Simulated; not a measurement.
# FeLiGe, PBE: a self-consistent calculation at fixed positions

Program: an electronic-structure code (development build), plane waves with its own PAW datasets. The cell is a known structure type with other elements put in, then strained and with its atoms displaced. It was generated, and needn't be a real material.

## Input

Lengths are in Å, energies in eV and positions fractional. Keys for the starting density, mixing and convergence are left out.

```yaml
crystal:
  lattice:
    - [-0.000161, 3.012315, 2.967897]
    - [2.972862, 0.002303, 2.965433]
    - [2.974038, 3.011028, 0.001126]
  atoms:
    - { symbol: Fe, position: [0.023591, 0.979035, 0.017434] }
    - { symbol: Li, position: [0.551996, 0.437711, 0.534495] }
    - { symbol: Ge, position: [0.286635, 0.273835, 0.202016] }
kpoints:
  mp_grid: { grid: [5, 5, 5], shift: [0.5, 0.0, 0.5] }
magnetization:
  spin_polarized: false
scf:
  occupations: { method: fermi_dirac }
  lower_state_search: "off"
hamiltonian:
  pseudopotentials: { kind: paw }
  xc: pbe
basis:
  ecutwfc: 420
```

## Result

- Free energy: -8978.9831 eV per cell, -2992.9944 eV per atom (its zero depends on the PAW datasets)
- Energy extrapolated to zero smearing: -8978.9199 eV per cell
- Valence electrons: 33
- k-points at the start of the run: 63
- Spin: not polarised

Electrons near each atom are the smooth valence density's integral over a sphere (radii in Å: Fe 1.40, Li 1.40, Ge 1.40). The spheres may overlap, only waves up to 11 Å⁻¹ are summed, and the values aren't ionic charges.

| Atom | Electrons |
|---|---|
| Fe 1 | 15.38 |
| Li 2 | 2.91 |
| Ge 3 | 13.06 |

Long-wave Fourier components of the smooth valence density, as its integral over the cell times exp(-iG·r), in electrons:

| h k l | d, Å | Re | Im |
|---|---|---|---|
| 1 0 0 | 3.446 | 7.87 | -11.3 |
| 1 1 1 | 3.446 | 11.0 | 9.12 |
| 0 0 1 | 3.444 | 13.3 | -10.8 |
| 0 1 0 | 3.442 | 8.74 | -9.42 |
| 1 0 1 | 3.010 | 2.97 | -4.59 |
| 0 1 1 | 2.974 | 3.65 | -0.89 |
| 1 1 0 | 2.966 | 4.25 | 3.52 |
| 1 1 2 | 2.116 | 17.5 | -0.93 |
| 1 -1 0 | 2.115 | 17.2 | -4.07 |
| 2 1 1 | 2.114 | 17.1 | -5.41 |
| 0 1 -1 | 2.112 | 16.7 | -0.33 |
| 1 0 -1 | 2.100 | 16.8 | -4.34 |
| 1 2 1 | 2.099 | 17.6 | -1.29 |
| 2 1 2 | 1.812 | 5.97 | -8.60 |

This state isn't known to be the ground state.
